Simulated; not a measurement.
# NiTi, a composed functional: a self-consistent calculation at fixed positions

Program: an electronic-structure code (development build), plane waves with its own PAW datasets. The system is an isolated atom, molecule or cluster in a periodic box.

## Input

Lengths are in Å, energies in eV and positions fractional. Keys for the starting density, mixing and convergence are left out.

```yaml
crystal:
  lattice:
    - [13.066434, 0.0, 0.0]
    - [0.0, 10.623803, 0.0]
    - [0.0, 0.0, 9.431229]
  atoms:
    - { symbol: Ni, position: [0.705177, 0.261854, 0.655378] }
    - { symbol: Ti, position: [0.470085, 0.188204, 0.650118] }
kpoints:
  mp_grid: { grid: [1, 1, 1], shift: [0.0, 0.0, 0.0] }
magnetization:
  spin_polarized: false
scf:
  occupations: { method: fermi_dirac }
  lower_state_search: "off"
hamiltonian:
  pseudopotentials: { kind: paw }
  xc: { exchange: rpw86, correlation: lyp }
basis:
  ecutwfc: 420
```

## Result

- Free energy: -8381.7198 eV per cell, -4190.8599 eV per atom (its zero depends on the PAW datasets)
- Energy extrapolated to zero smearing: -8381.3866 eV per cell
- Valence electrons: 30
- k-points at the start of the run: 1
- Spin: not polarised

Electrons near each atom are the smooth valence density's integral over a sphere (radii in Å: Ni 1.38, Ti 1.40). The spheres may overlap, only waves up to 11 Å⁻¹ are summed, and the values aren't ionic charges.

| Atom | Electrons |
|---|---|
| Ni 1 | 16.89 |
| Ti 2 | 10.34 |

Long-wave Fourier components of the smooth valence density, as its integral over the cell times exp(-iG·r), in electrons:

| h k l | d, Å | Re | Im |
|---|---|---|---|
| 1 0 0 | 13.066 | -16.2 | 15.0 |
| 0 1 0 | 10.624 | 2.93 | -27.9 |
| 0 0 1 | 9.431 | -16.3 | 23.4 |
| 1 1 0 | 8.243 | 11.1 | 12.8 |
| 1 -1 0 | 8.243 | -18.4 | -16.7 |
| 1 0 1 | 7.647 | -3.20 | -20.6 |
| 1 0 -1 | 7.647 | 21.0 | 4.42 |
| 0 1 1 | 7.053 | 20.3 | 17.4 |
| 0 1 -1 | 7.053 | -23.5 | 13.0 |
| 2 0 0 | 6.533 | -4.52 | -5.41 |
| 1 1 1 | 6.207 | -15.8 | 2.08 |
| 1 1 -1 | 6.207 | 3.94 | -16.1 |
| 1 -1 1 | 6.207 | 22.9 | -5.49 |
| 1 -1 -1 | 6.207 | -2.95 | 23.8 |

This state isn't known to be the ground state.
